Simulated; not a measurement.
# Ba2I2F2, r2SCAN: a self-consistent calculation at fixed positions

Program: an electronic-structure code (development build), plane waves with its own PAW datasets. The cell is strained, with displaced atoms. It was generated, and needn't be a real material. It carries a charge of +2 e.

## Input

Lengths are in Å, energies in eV and positions fractional. Keys for the starting density, mixing and convergence are left out.

```yaml
crystal:
  lattice:
    - [4.721739, -0.200952, -0.064551]
    - [-0.200952, 4.700801, 0.005478]
    - [-0.110433, 0.009372, 7.794532]
  atoms:
    - { symbol: Ba, position: [0.285055, 0.253712, 0.134364] }
    - { symbol: Ba, position: [0.787169, 0.71951, 0.818392] }
    - { symbol: I, position: [0.237335, 0.299307, 0.629498] }
    - { symbol: I, position: [0.829747, 0.76829, 0.343633] }
    - { symbol: F, position: [0.734317, 0.280126, 0.988206] }
    - { symbol: F, position: [0.263587, 0.778841, 0.003295] }
kpoints:
  mp_grid: { grid: [4, 4, 3], shift: [0.0, 0.5, 0.0] }
magnetization:
  spin_polarized: false
scf:
  occupations: { method: cold, width: 0.2125 }
  lower_state_search: "off"
hamiltonian:
  pseudopotentials: { kind: paw }
  xc: r2scan
total_charge: 2
basis:
  ecutwfc: 500
```

## Result

- Free energy: -28628.5104 eV per cell, -4771.4184 eV per atom (its zero depends on the PAW datasets)
- Energy extrapolated to zero smearing: -28628.4938 eV per cell
- Valence electrons: 66
- k-points at the start of the run: 24
- Spin: not polarised

Electrons near each atom are the smooth valence density's integral over a sphere (radii in Å: Ba 1.40, I 1.40, F 0.96). The spheres may overlap, only waves up to 11 Å⁻¹ are summed, and the values aren't ionic charges.

| Atom | Electrons |
|---|---|
| Ba 1 | 7.30 |
| Ba 2 | 7.27 |
| I 3 | 14.82 |
| I 4 | 14.78 |
| F 5 | 6.71 |
| F 6 | 6.70 |

Long-wave Fourier components of the smooth valence density, as the integral over the cell of the density times exp(-iG·r), in electrons:

| h k l | d, Å | Re | Im |
|---|---|---|---|
| 0 0 1 | 7.792 | 3.32 | 0.05 |
| 1 0 0 | 4.707 | 6.37 | -1.67 |
| 0 1 0 | 4.688 | -3.89 | 0.43 |
| 1 0 -1 | 4.080 | -14.2 | 3.40 |
| 0 1 1 | 4.018 | 12.0 | -4.88 |
| 0 1 -1 | 4.016 | -9.49 | 4.80 |
| 1 0 1 | 3.981 | 3.58 | -1.18 |
| 0 0 2 | 3.896 | 3.16 | -1.49 |
| 1 -1 0 | 3.473 | 17.3 | -4.85 |
| 1 -1 -1 | 3.197 | -14.1 | -2.91 |
| 1 1 0 | 3.189 | -15.1 | 7.55 |
| 1 -1 1 | 3.148 | -24.5 | -4.80 |
| 1 0 -2 | 3.043 | 21.8 | -9.65 |
| 0 1 2 | 2.997 | -23.5 | -1.46 |

This state isn't known to be the ground state.
